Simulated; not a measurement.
# Ge2Zn2Li4O8, r2SCAN: a self-consistent calculation at fixed positions

Program: an electronic-structure code (development build), plane waves with its own PAW datasets. The cell is a known structure type with other elements put in, at an estimated volume. It was generated, and needn't be a real material.

## Input

Lengths are in Å, energies in eV and positions fractional. Keys for the starting density, mixing and convergence are left out.

```yaml
crystal:
  lattice:
    - [6.739527, 0.0, 0.0]
    - [0.0, 5.258875, 0.0]
    - [0.005785, 0.0, 5.019574]
  atoms:
    - { symbol: Ge, position: [0.2471, 0.68457, 0.0045] }
    - { symbol: Ge, position: [0.7471, 0.31543, 0.5045] }
    - { symbol: Zn, position: [0.0, 0.18611, 0.0] }
    - { symbol: Zn, position: [0.5, 0.81389, 0.5] }
    - { symbol: Li, position: [0.2504, 0.3202, 0.4891] }
    - { symbol: Li, position: [0.7504, 0.6798, 0.9891] }
    - { symbol: Li, position: [0.9953, 0.8197, 0.4915] }
    - { symbol: Li, position: [0.4953, 0.1803, 0.9915] }
    - { symbol: O, position: [0.222, 0.3841, 0.9235] }
    - { symbol: O, position: [0.722, 0.6159, 0.4235] }
    - { symbol: O, position: [0.2741, 0.7067, 0.33] }
    - { symbol: O, position: [0.7741, 0.2933, 0.83] }
    - { symbol: O, position: [0.0473, 0.8465, 0.9205] }
    - { symbol: O, position: [0.5473, 0.1535, 0.4205] }
    - { symbol: O, position: [0.4515, 0.7933, 0.8629] }
    - { symbol: O, position: [0.9515, 0.2067, 0.3629] }
kpoints:
  mp_grid: { grid: [3, 4, 4], shift: [0.5, 0.5, 0.0] }
magnetization:
  spin_polarized: false
scf:
  occupations: { method: fermi_dirac }
  lower_state_search: "off"
hamiltonian:
  pseudopotentials: { kind: paw }
  xc: r2scan
basis:
  ecutwfc: 500
```

## Result

- Free energy: -20634.6233 eV per cell, -1289.6640 eV per atom (its zero depends on the PAW datasets)
- Energy extrapolated to zero smearing: -20634.6233 eV per cell
- Valence electrons: 112
- k-points at the start of the run: 14
- Spin: not polarised

Electrons near each atom are the smooth valence density's integral over a sphere (radii in Å: Ge 1.40, Zn 1.40, Li 1.40, O 0.95). The spheres may overlap, only waves up to 11 Å⁻¹ are summed, and the values aren't ionic charges.

| Atom | Electrons |
|---|---|
| Ge 1 | 16.65 |
| Ge 2 | 16.65 |
| Zn 3 | 12.70 |
| Zn 4 | 12.70 |
| Li 5 | 2.75 |
| Li 6 | 2.75 |
| Li 7 | 2.89 |
| Li 8 | 2.89 |
| O 9 | 5.93 |
| O 10 | 5.93 |
| O 11 | 5.94 |
| O 12 | 5.94 |
| O 13 | 5.92 |
| O 14 | 5.92 |
| O 15 | 5.93 |
| O 16 | 5.93 |

Long-wave Fourier components of the smooth valence density, as its integral over the cell times exp(-iG·r), in electrons:

| h k l | d, Å | Re | Im |
|---|---|---|---|
| 0 1 0 | 5.259 | -3.39 | 0.00 |
| 1 1 0 | 4.146 | 24.9 | -17.7 |
| 1 -1 0 | 4.146 | -24.9 | 17.7 |
| 1 0 1 | 4.028 | 18.6 | -27.3 |
| 1 0 -1 | 4.024 | 21.3 | -25.7 |
| 0 1 1 | 3.631 | 0.80 | 5.08 |
| 0 1 -1 | 3.631 | -0.80 | 5.08 |
| 2 0 0 | 3.370 | -4.59 | -0.82 |
| 1 1 1 | 3.198 | 7.37 | 8.85 |
| 1 -1 1 | 3.198 | 7.37 | 8.85 |
| 1 1 -1 | 3.196 | 5.98 | 9.60 |
| 1 -1 -1 | 3.196 | 5.98 | 9.60 |
| 2 1 0 | 2.837 | 31.5 | 0.43 |
| 2 -1 0 | 2.837 | 31.5 | 0.43 |

This state isn't known to be the ground state.
